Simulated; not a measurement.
# Li4S4Rb4, r2SCAN: a self-consistent calculation at fixed positions

Program: an electronic-structure code (development build), plane waves with its own PAW datasets. The cell is disordered. It was generated, and needn't be a real material.

## Input

Lengths are in Å, energies in eV and positions fractional. Keys for the starting density, mixing and convergence are left out.

```yaml
crystal:
  lattice:
    - [6.203273, 1.122086, -0.212012]
    - [-0.188041, 7.196562, 0.688852]
    - [-0.109611, 0.110989, 6.989678]
  atoms:
    - { symbol: Li, position: [0.660922, 0.366261, 0.090328] }
    - { symbol: Li, position: [0.541973, 0.821354, 0.432606] }
    - { symbol: Li, position: [0.444977, 0.621852, 0.844467] }
    - { symbol: Li, position: [0.914692, 0.999482, 0.319827] }
    - { symbol: S, position: [0.330802, 0.120542, 0.491681] }
    - { symbol: S, position: [0.010653, 0.147086, 0.830632] }
    - { symbol: S, position: [0.774585, 0.736318, 0.162099] }
    - { symbol: S, position: [0.04133, 0.636224, 0.400297] }
    - { symbol: Rb, position: [0.155398, 0.367936, 0.13744] }
    - { symbol: Rb, position: [0.687089, 0.379236, 0.538177] }
    - { symbol: Rb, position: [0.953221, 0.755131, 0.76831] }
    - { symbol: Rb, position: [0.488086, 0.038376, 0.902516] }
kpoints:
  mp_grid: { grid: [3, 3, 3], shift: [0.5, 0.0, 0.5] }
magnetization:
  spin_polarized: false
scf:
  occupations: { method: gaussian, width: 0.0223 }
  lower_state_search: "off"
hamiltonian:
  pseudopotentials: { kind: paw }
  xc: r2scan
basis:
  ecutwfc: 500
```

## Result

- Free energy: -17560.2051 eV per cell, -1463.3504 eV per atom (its zero depends on the PAW datasets)
- Energy extrapolated to zero smearing: -17560.2051 eV per cell
- Valence electrons: 72
- k-points at the start of the run: 14
- Spin: not polarised

Electrons near each atom are the smooth valence density's integral over a sphere (radii in Å: Li 1.40, S 1.32, Rb 1.40). The spheres may overlap, only waves up to 11 Å⁻¹ are summed, and the values aren't ionic charges.

| Atom | Electrons |
|---|---|
| Li 1 | 2.41 |
| Li 2 | 2.58 |
| Li 3 | 2.47 |
| Li 4 | 2.42 |
| S 5 | 5.22 |
| S 6 | 5.25 |
| S 7 | 5.32 |
| S 8 | 5.31 |
| Rb 9 | 7.57 |
| Rb 10 | 7.52 |
| Rb 11 | 7.55 |
| Rb 12 | 7.54 |

Long-wave Fourier components of the smooth valence density, as the integral over the cell of the density times exp(-iG·r), in electrons:

| h k l | d, Å | Re | Im |
|---|---|---|---|
| 0 1 0 | 7.101 | 0.42 | -1.71 |
| 0 0 1 | 6.934 | 0.53 | 2.20 |
| 1 0 0 | 6.225 | 5.42 | 4.09 |
| 0 1 1 | 5.287 | 2.86 | 6.80 |
| 1 1 0 | 5.087 | -12.5 | 2.84 |
| 1 0 -1 | 4.787 | 1.61 | -0.09 |
| 0 1 -1 | 4.688 | 3.13 | -7.82 |
| 1 0 1 | 4.492 | -0.51 | -3.46 |
| 1 -1 0 | 4.359 | 1.90 | -8.48 |
| 1 1 1 | 4.169 | -4.55 | 8.19 |
| 1 1 -1 | 4.037 | -6.88 | -5.63 |
| 1 -1 -1 | 3.904 | -2.54 | 12.3 |
| 0 2 0 | 3.550 | -4.41 | -1.06 |
| 1 -1 1 | 3.508 | 8.41 | 6.95 |

This state isn't known to be the ground state.
